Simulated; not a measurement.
# Ba2CuBrO2, r2SCANh: a self-consistent calculation at fixed positions

Program: an electronic-structure code (development build), plane waves with its own PAW datasets. The cell is strained, with displaced atoms. It was generated, and needn't be a real material.

## Input

Lengths are in Å, energies in eV and positions fractional. Keys for the starting density, mixing and convergence are left out.

```yaml
crystal:
  lattice:
    - [4.37252, 0.165895, 0.030085]
    - [-2.042591, 3.640929, -0.005021]
    - [-2.06946, 1.18485, 9.844916]
  atoms:
    - { symbol: Ba, position: [0.769475, 0.252753, 0.240496] }
    - { symbol: Ba, position: [0.281009, 0.761725, 0.751179] }
    - { symbol: Cu, position: [0.523889, 0.500102, 0.502178] }
    - { symbol: Br, position: [0.0177, 0.000792, 0.001288] }
    - { symbol: O, position: [0.425694, 0.567331, 0.31289] }
    - { symbol: O, position: [0.528695, 0.42991, 0.687853] }
kpoints:
  mp_grid: { grid: [3, 3, 1], shift: [0, 0, 0] }
magnetization:
  spin_polarized: false
scf:
  occupations: { method: cold, width: 0.0765 }
hamiltonian:
  pseudopotentials: { kind: paw }
  xc: r2scanh
basis:
  ecutwfc: 500
```

## Result

The hybrid ran on the mesh above. Its free energy and density were then corrected to a 5×5×2 mesh, by adding the change that an r2SCAN run showed between the two meshes.

- Free energy: -22496.9250 eV per cell, -3749.4875 eV per atom (its zero depends on the PAW datasets)
- Valence electrons: 58
- k-points at the start of the run: 5
- Spin: not polarised

Electrons near each atom are the smooth valence density's integral over a sphere (radii in Å: Ba 1.40, Cu 1.40, Br 1.40, O 0.95). The spheres may overlap, only waves up to 11 Å⁻¹ are summed, and the values aren't ionic charges.

| Atom | Electrons |
|---|---|
| Ba 1 | 7.36 |
| Ba 2 | 7.42 |
| Cu 3 | 18.94 |
| Br 4 | 6.14 |
| O 5 | 5.66 |
| O 6 | 5.71 |

Long-wave Fourier components of the smooth valence density, as its integral over the cell times exp(-iG·r), in electrons:

| h k l | d, Å | Re | Im |
|---|---|---|---|
| 0 0 1 | 9.856 | -15.9 | 0.22 |
| 0 0 2 | 4.928 | 1.49 | -1.16 |
| 1 0 0 | 3.868 | -21.9 | 0.53 |
| 1 0 -1 | 3.752 | 17.0 | 0.16 |
| 0 1 0 | 3.685 | -20.9 | -0.09 |
| 1 -1 -1 | 3.611 | -21.1 | 0.51 |
| 0 1 1 | 3.608 | 17.8 | -0.05 |
| 1 -1 0 | 3.544 | 17.5 | -0.75 |
| 1 0 1 | 3.466 | 28.2 | -3.98 |
| 0 1 -1 | 3.314 | 26.3 | -0.37 |
| 0 0 3 | 3.285 | -3.54 | 0.40 |
| 1 -1 -2 | 3.256 | 25.8 | -3.45 |
| 1 0 -2 | 3.231 | -7.58 | 2.25 |
| 0 1 2 | 3.153 | -9.08 | 0.36 |

This state isn't known to be the ground state.
